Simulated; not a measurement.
# Mg2Cu4O6, r2SCAN: a self-consistent calculation at fixed positions

Program: an electronic-structure code (development build), plane waves with its own PAW datasets. The cell is disordered. It was generated, and needn't be a real material.

## Input

Lengths are in Å, energies in eV and positions fractional. Keys for the starting density, mixing and convergence are left out.

```yaml
crystal:
  lattice:
    - [4.409745, 0.512761, -3.200382]
    - [-0.211134, 5.980425, -0.64157]
    - [0.946247, -0.066321, 4.434425]
  atoms:
    - { symbol: Mg, position: [0.443877, 0.879761, 0.274015] }
    - { symbol: Mg, position: [0.564038, 0.231744, 0.73024] }
    - { symbol: Cu, position: [0.367563, 0.665664, 0.701031] }
    - { symbol: Cu, position: [0.955801, 0.951722, 0.462084] }
    - { symbol: Cu, position: [0.29355, 0.297379, 0.109213] }
    - { symbol: Cu, position: [0.783288, 0.541035, 0.206137] }
    - { symbol: O, position: [0.140753, 0.639384, 0.183244] }
    - { symbol: O, position: [0.080577, 0.264053, 0.408004] }
    - { symbol: O, position: [0.680261, 0.90879, 0.961146] }
    - { symbol: O, position: [0.950785, 0.801786, 0.867902] }
    - { symbol: O, position: [0.765673, 0.570521, 0.727322] }
    - { symbol: O, position: [0.059028, 0.475238, 0.690179] }
kpoints:
  mp_grid: { grid: [4, 3, 4], shift: [0.0, 0.0, 0.0] }
magnetization:
  spin_polarized: false
scf:
  occupations: { method: tetrahedron }
  lower_state_search: "off"
hamiltonian:
  pseudopotentials: { kind: paw }
  xc: r2scan
basis:
  ecutwfc: 500
```

## Result

- Free energy: -33769.0821 eV per cell, -2814.0902 eV per atom (its zero depends on the PAW datasets)
- Valence electrons: 132
- k-points at the start of the run: 26
- Spin: not polarised

Electrons near each atom are the smooth valence density's integral over a sphere (radii in Å: Mg 1.40, Cu 1.40, O 0.95). The spheres may overlap, only waves up to 11 Å⁻¹ are summed, and the values aren't ionic charges.

| Atom | Electrons |
|---|---|
| Mg 1 | 9.07 |
| Mg 2 | 9.03 |
| Cu 3 | 18.65 |
| Cu 4 | 18.45 |
| Cu 5 | 18.50 |
| Cu 6 | 18.59 |
| O 7 | 5.59 |
| O 8 | 5.53 |
| O 9 | 5.55 |
| O 10 | 5.47 |
| O 11 | 5.55 |
| O 12 | 5.53 |

Long-wave Fourier components of the smooth valence density, as its integral over the cell times exp(-iG·r), in electrons:

| h k l | d, Å | Re | Im |
|---|---|---|---|
| 0 1 0 | 5.949 | -14.9 | 13.8 |
| 1 0 0 | 4.986 | 4.36 | -4.18 |
| 0 0 1 | 4.132 | -2.30 | -7.28 |
| 1 0 -1 | 4.069 | -17.1 | 9.39 |
| 1 1 0 | 3.990 | -6.25 | 5.56 |
| 1 -1 0 | 3.673 | 14.9 | -1.10 |
| 1 1 -1 | 3.620 | -12.8 | -18.4 |
| 0 1 -1 | 3.533 | -4.95 | -6.16 |
| 0 1 1 | 3.270 | -22.9 | -9.30 |
| 1 -1 -1 | 3.146 | 12.9 | 2.61 |
| 0 2 0 | 2.975 | -0.76 | 2.91 |
| 1 0 1 | 2.700 | -11.1 | -12.9 |
| 1 2 0 | 2.654 | 25.3 | 39.3 |
| 2 0 -1 | 2.647 | -30.6 | -18.8 |

This state isn't known to be the ground state.
